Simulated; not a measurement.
# Nb3Mn3Ge3, PBEsol: a self-consistent calculation at fixed positions

Program: an electronic-structure code (development build), plane waves with its own PAW datasets. The cell matches entry 1008964 of the Crystallography Open Database, at 1.036 times its volume per atom.

## Input

Lengths are in Å, energies in eV and positions fractional. Keys for the starting density, mixing and convergence are left out.

```yaml
crystal:
  lattice:
    - [6.616418, 0.0, 0.0]
    - [-3.308209, 5.72999, 0.0]
    - [0.0, 0.0, 3.673427]
  atoms:
    - { symbol: Nb, position: [0.582, 0.0, 0.5] }
    - { symbol: Nb, position: [0.418, 0.418, 0.5] }
    - { symbol: Nb, position: [0.0, 0.582, 0.5] }
    - { symbol: Mn, position: [0.252, 0.0, 0.0] }
    - { symbol: Mn, position: [0.748, 0.748, 0.0] }
    - { symbol: Mn, position: [0.0, 0.252, 0.0] }
    - { symbol: Ge, position: [0.3333, 0.6667, 0.0] }
    - { symbol: Ge, position: [0.6667, 0.3333, 0.0] }
    - { symbol: Ge, position: [0.0, 0.0, 0.5] }
kpoints:
  mp_grid: { grid: [3, 3, 5], shift: [0.0, 0.0, 0.5] }
magnetization:
  spin_polarized: false
scf:
  occupations: { method: cold, width: 0.0848 }
  lower_state_search: "off"
hamiltonian:
  pseudopotentials: { kind: paw }
  xc: pbesol
basis:
  ecutwfc: 420
```

## Result

- Free energy: -37855.5956 eV per cell, -4206.1773 eV per atom (its zero depends on the PAW datasets)
- Energy extrapolated to zero smearing: -37855.5892 eV per cell
- Valence electrons: 126
- k-points at the start of the run: 12
- Spin: not polarised

Electrons near each atom are the smooth valence density's integral over a sphere (radii in Å: Nb 1.40, Mn 1.40, Ge 1.40). The spheres may overlap, only waves up to 11 Å⁻¹ are summed, and the values aren't ionic charges.

| Atom | Electrons |
|---|---|
| Nb 1 | 11.24 |
| Nb 2 | 11.24 |
| Nb 3 | 11.24 |
| Mn 4 | 14.70 |
| Mn 5 | 14.69 |
| Mn 6 | 14.70 |
| Ge 7 | 13.50 |
| Ge 8 | 13.50 |
| Ge 9 | 13.48 |

Long-wave Fourier components of the smooth valence density, as its integral over the cell times exp(-iG·r), in electrons:

| h k l | d, Å | Re | Im |
|---|---|---|---|
| 0 1 0 | 5.730 | 5.22 | 0.00 |
| 1 0 0 | 5.730 | 5.22 | 0.00 |
| 1 -1 0 | 5.730 | 5.21 | 0.00 |
| 0 0 1 | 3.673 | 21.0 | 0.00 |
| 1 1 0 | 3.308 | 10.1 | -8.65 |
| 1 -2 0 | 3.308 | 10.1 | -8.65 |
| 2 -1 0 | 3.308 | 10.1 | 8.65 |
| 0 1 1 | 3.092 | -4.19 | 0.00 |
| 0 1 -1 | 3.092 | -4.19 | 0.00 |
| 1 0 1 | 3.092 | -4.19 | 0.00 |
| 1 0 -1 | 3.092 | -4.19 | 0.00 |
| 1 -1 1 | 3.092 | -4.20 | 0.00 |
| 1 -1 -1 | 3.092 | -4.20 | 0.00 |
| 0 2 0 | 2.865 | 2.80 | 0.00 |

This state isn't known to be the ground state.
